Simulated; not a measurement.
# LiS2Rb2, BLYP: a self-consistent calculation at fixed positions

Program: an electronic-structure code (development build), plane waves with its own PAW datasets. The cell is a crystal's, with a point defect. It was generated, and needn't be a real material.

## Input

Lengths are in Å, energies in eV and positions fractional. Keys for the starting density, mixing and convergence are left out.

```yaml
crystal:
  lattice:
    - [4.350974, 0.00437, 0.007476]
    - [0.00437, 4.426218, 0.015955]
    - [0.01226, 0.026164, 7.273507]
  atoms:
    - { symbol: Li, position: [0.989627, 0.011303, 0.999011] }
    - { symbol: S, position: [0.05082, 0.555814, 0.153061] }
    - { symbol: S, position: [0.522554, 0.983025, 0.775966] }
    - { symbol: Rb, position: [0.091042, 0.474751, 0.629673] }
    - { symbol: Rb, position: [0.518336, 0.064253, 0.338196] }
kpoints:
  mp_grid: { grid: [4, 4, 3], shift: [0.5, 0.0, 0.5] }
magnetization:
  spin_polarized: false
scf:
  occupations: { method: fermi_dirac, width: 0.0208 }
  lower_state_search: "off"
hamiltonian:
  pseudopotentials: { kind: paw }
  xc: blyp
basis:
  ecutwfc: 420
```

## Result

- Free energy: -8581.5775 eV per cell, -1716.3155 eV per atom (its zero depends on the PAW datasets)
- Energy extrapolated to zero smearing: -8581.5734 eV per cell
- Valence electrons: 33
- k-points at the start of the run: 24
- Spin: not polarised

Electrons near each atom are the smooth valence density's integral over a sphere (radii in Å: Li 1.40, S 1.32, Rb 1.40). The spheres may overlap, only waves up to 11 Å⁻¹ are summed, and the values aren't ionic charges.

| Atom | Electrons |
|---|---|
| Li 1 | 2.71 |
| S 2 | 5.20 |
| S 3 | 5.19 |
| Rb 4 | 7.50 |
| Rb 5 | 7.49 |

Long-wave Fourier components of the smooth valence density, as its integral over the cell times exp(-iG·r), in electrons:

| h k l | d, Å | Re | Im |
|---|---|---|---|
| 0 0 1 | 7.273 | -2.55 | 0.02 |
| 0 1 0 | 4.426 | 1.99 | -1.50 |
| 1 0 0 | 4.351 | 1.10 | -3.13 |
| 0 1 1 | 3.793 | 1.17 | 0.92 |
| 0 1 -1 | 3.769 | 2.15 | 3.75 |
| 1 0 1 | 3.740 | 4.26 | 2.44 |
| 1 0 -1 | 3.728 | 2.05 | 0.03 |
| 0 0 2 | 3.637 | -5.23 | -2.75 |
| 1 1 0 | 3.106 | -11.0 | 5.79 |
| 1 -1 0 | 3.100 | -11.1 | 2.49 |
| 1 1 1 | 2.864 | 6.37 | -1.78 |
| 1 -1 -1 | 2.854 | 7.57 | -1.72 |
| 1 -1 1 | 2.849 | 0.64 | -0.20 |
| 1 1 -1 | 2.849 | 2.99 | -0.73 |

This state isn't known to be the ground state.
